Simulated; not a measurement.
# Au2Rb2Se2, PBE: a self-consistent calculation at fixed positions

Program: an electronic-structure code (development build), plane waves with its own PAW datasets. The cell is strained, with displaced atoms. It was generated, and needn't be a real material.

## Input

Lengths are in Å, energies in eV and positions fractional. Keys for the starting density, mixing and convergence are left out.

```yaml
crystal:
  lattice:
    - [3.380337, 4.44859, -0.103418]
    - [3.276044, -4.363699, -0.060782]
    - [0.16328, 0.03451, -6.527588]
  atoms:
    - { symbol: Au, position: [0.985016, 0.998122, 0.009853] }
    - { symbol: Au, position: [0.026184, 0.026087, 0.501411] }
    - { symbol: Rb, position: [0.370006, 0.638233, 0.747439] }
    - { symbol: Rb, position: [0.62135, 0.36815, 0.234676] }
    - { symbol: Se, position: [0.783965, 0.202058, 0.757786] }
    - { symbol: Se, position: [0.199204, 0.789881, 0.263853] }
kpoints:
  mp_grid: { grid: [4, 4, 3], shift: [0.0, 0.5, 0.0] }
magnetization:
  spin_polarized: false
scf:
  occupations: { method: fermi_dirac }
  lower_state_search: "off"
hamiltonian:
  pseudopotentials: { kind: paw }
  xc: pbe
basis:
  ecutwfc: 420
```

## Result

- Free energy: -43775.8321 eV per cell, -7295.9720 eV per atom (its zero depends on the PAW datasets)
- Energy extrapolated to zero smearing: -43775.8321 eV per cell
- Valence electrons: 88
- k-points at the start of the run: 24
- Spin: not polarised

Electrons near each atom are the smooth valence density's integral over a sphere (radii in Å: Au 1.40, Rb 1.40, Se 1.40). The spheres may overlap, only waves up to 11 Å⁻¹ are summed, and the values aren't ionic charges.

| Atom | Electrons |
|---|---|
| Au 1 | 17.85 |
| Au 2 | 17.90 |
| Rb 3 | 7.46 |
| Rb 4 | 7.46 |
| Se 5 | 15.13 |
| Se 6 | 15.16 |

Long-wave Fourier components of the smooth valence density, as the integral over the cell of the density times exp(-iG·r), in electrons:

| h k l | d, Å | Re | Im |
|---|---|---|---|
| 0 0 1 | 6.521 | 0.00 | -0.83 |
| 1 0 0 | 5.370 | 30.1 | -0.99 |
| 0 1 0 | 5.246 | 30.8 | -2.06 |
| 1 -1 0 | 4.405 | 6.36 | 0.56 |
| 1 0 1 | 4.241 | -17.1 | 4.10 |
| 0 1 1 | 4.156 | 16.0 | 0.41 |
| 1 0 -1 | 4.056 | 16.0 | 7.70 |
| 0 1 -1 | 4.022 | -16.3 | 0.37 |
| 1 -1 1 | 3.666 | -22.5 | -0.17 |
| 1 -1 -1 | 3.635 | 22.9 | 2.98 |
| 1 1 0 | 3.324 | 56.8 | -0.91 |
| 0 0 2 | 3.261 | -6.98 | 0.32 |
| 1 1 1 | 3.023 | 0.86 | 4.42 |
| 1 1 -1 | 2.904 | 0.10 | 5.41 |

This state isn't known to be the ground state.
